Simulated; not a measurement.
# CdCa, r2SCAN: a self-consistent calculation at fixed positions

Program: an electronic-structure code (development build), plane waves with its own PAW datasets. The cell is a known structure type with other elements put in, then strained and with its atoms displaced. It was generated, and needn't be a real material.

## Input

Lengths are in Å, energies in eV and positions fractional. Keys for the starting density, mixing and convergence are left out.

```yaml
crystal:
  lattice:
    - [-0.106383, 3.099483, 3.017024]
    - [3.001269, -0.023318, 2.933958]
    - [2.995064, 3.010213, -0.017113]
  atoms:
    - { symbol: Cd, position: [0.993549, 0.93578, 0.05412] }
    - { symbol: Ca, position: [0.276835, 0.228753, 0.265646] }
kpoints:
  mp_grid: { grid: [5, 5, 5], shift: [0.5, 0.5, 0.5] }
magnetization:
  spin_polarized: false
scf:
  occupations: { method: gaussian, width: 0.0106 }
  lower_state_search: "off"
hamiltonian:
  pseudopotentials: { kind: paw }
  xc: r2scan
basis:
  ecutwfc: 500
```

## Result

- Free energy: -10087.8632 eV per cell, -5043.9316 eV per atom (its zero depends on the PAW datasets)
- Energy extrapolated to zero smearing: -10087.8631 eV per cell
- Valence electrons: 30
- k-points at the start of the run: 63
- Spin: not polarised

Electrons near each atom are the smooth valence density's integral over a sphere (radii in Å: Cd 1.40, Ca 1.40). The spheres may overlap, only waves up to 11 Å⁻¹ are summed, and the values aren't ionic charges.

| Atom | Electrons |
|---|---|
| Cd 1 | 19.01 |
| Ca 2 | 8.70 |

Long-wave Fourier components of the smooth valence density, as the integral over the cell of the density times exp(-iG·r), in electrons:

| h k l | d, Å | Re | Im |
|---|---|---|---|
| 1 0 0 | 3.610 | 13.9 | -5.65 |
| 0 1 0 | 3.479 | 14.4 | -0.33 |
| 0 0 1 | 3.473 | 13.3 | -11.1 |
| 1 1 1 | 3.446 | 15.4 | 7.61 |
| 1 0 1 | 3.064 | 7.52 | -2.52 |
| 0 1 1 | 3.049 | 7.89 | 0.67 |
| 1 1 0 | 2.982 | 6.50 | 5.90 |
| 1 -1 0 | 2.201 | 13.6 | -4.89 |
| 1 0 -1 | 2.167 | 13.5 | 3.45 |
| 2 1 1 | 2.160 | 13.8 | 0.22 |
| 1 1 2 | 2.123 | 13.5 | -3.23 |
| 0 1 -1 | 2.115 | 11.1 | 7.56 |
| 1 2 1 | 2.098 | 12.4 | 4.73 |
| 2 0 1 | 1.878 | 9.54 | 0.77 |

This state isn't known to be the ground state.
